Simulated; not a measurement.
# KAgF6, PBE: a self-consistent calculation at fixed positions

Program: an electronic-structure code (development build), plane waves with its own PAW datasets. The cell is a known structure type with other elements put in, then strained and with its atoms displaced. It was generated, and needn't be a real material.

## Input

Lengths are in Å, energies in eV and positions fractional. Keys for the starting density, mixing and convergence are left out.

```yaml
crystal:
  lattice:
    - [3.789011, 2.242212, 2.583608]
    - [-3.664084, 2.167857, 2.457567]
    - [-0.00193, -4.332604, 2.451842]
  atoms:
    - { symbol: K, position: [0.48864, 0.502966, 0.496024] }
    - { symbol: Ag, position: [0.002853, 0.998515, 0.980117] }
    - { symbol: F, position: [0.283546, 0.285909, 0.952224] }
    - { symbol: F, position: [0.940175, 0.278061, 0.282072] }
    - { symbol: F, position: [0.258917, 0.965233, 0.276631] }
    - { symbol: F, position: [0.045265, 0.713074, 0.710807] }
    - { symbol: F, position: [0.721832, 0.733418, 0.06223] }
    - { symbol: F, position: [0.720591, 0.039355, 0.723509] }
kpoints:
  mp_grid: { grid: [4, 4, 4], shift: [0.0, 0.5, 0.0] }
magnetization:
  spin_polarized: false
scf:
  occupations: { method: fermi_dirac }
  lower_state_search: "off"
hamiltonian:
  pseudopotentials: { kind: paw }
  xc: pbe
basis:
  ecutwfc: 420
```

## Result

- Free energy: -13972.0986 eV per cell, -1746.5123 eV per atom (its zero depends on the PAW datasets)
- Energy extrapolated to zero smearing: -13972.0962 eV per cell
- Valence electrons: 70
- k-points at the start of the run: 32
- Spin: not polarised

Electrons near each atom are the smooth valence density's integral over a sphere (radii in Å: K 1.40, Ag 1.40, F 0.96). The spheres may overlap, only waves up to 11 Å⁻¹ are summed, and the values aren't ionic charges.

| Atom | Electrons |
|---|---|
| K 1 | 7.81 |
| Ag 2 | 19.13 |
| F 3 | 6.61 |
| F 4 | 6.59 |
| F 5 | 6.65 |
| F 6 | 6.65 |
| F 7 | 6.59 |
| F 8 | 6.67 |

Long-wave Fourier components of the smooth valence density, as its integral over the cell times exp(-iG·r), in electrons:

| h k l | d, Å | Re | Im |
|---|---|---|---|
| 1 0 0 | 5.018 | 16.9 | -0.26 |
| 0 0 1 | 4.875 | 15.6 | 1.11 |
| 0 1 0 | 4.830 | 16.4 | 0.13 |
| 1 0 -1 | 3.793 | 19.4 | -1.24 |
| 0 1 -1 | 3.730 | 21.2 | -1.64 |
| 1 -1 0 | 3.724 | 21.5 | 0.26 |
| 1 1 0 | 3.278 | 10.5 | 1.20 |
| 1 0 1 | 3.261 | 10.3 | 1.16 |
| 0 1 1 | 3.194 | 10.5 | 0.96 |
| 1 1 -1 | 3.018 | 19.3 | -0.48 |
| 1 -1 1 | 2.970 | 18.1 | 0.28 |
| 1 -1 -1 | 2.950 | 19.5 | -0.44 |
| 2 0 0 | 2.509 | 3.95 | -0.02 |
| 1 1 1 | 2.496 | -22.5 | 0.69 |

This state isn't known to be the ground state.
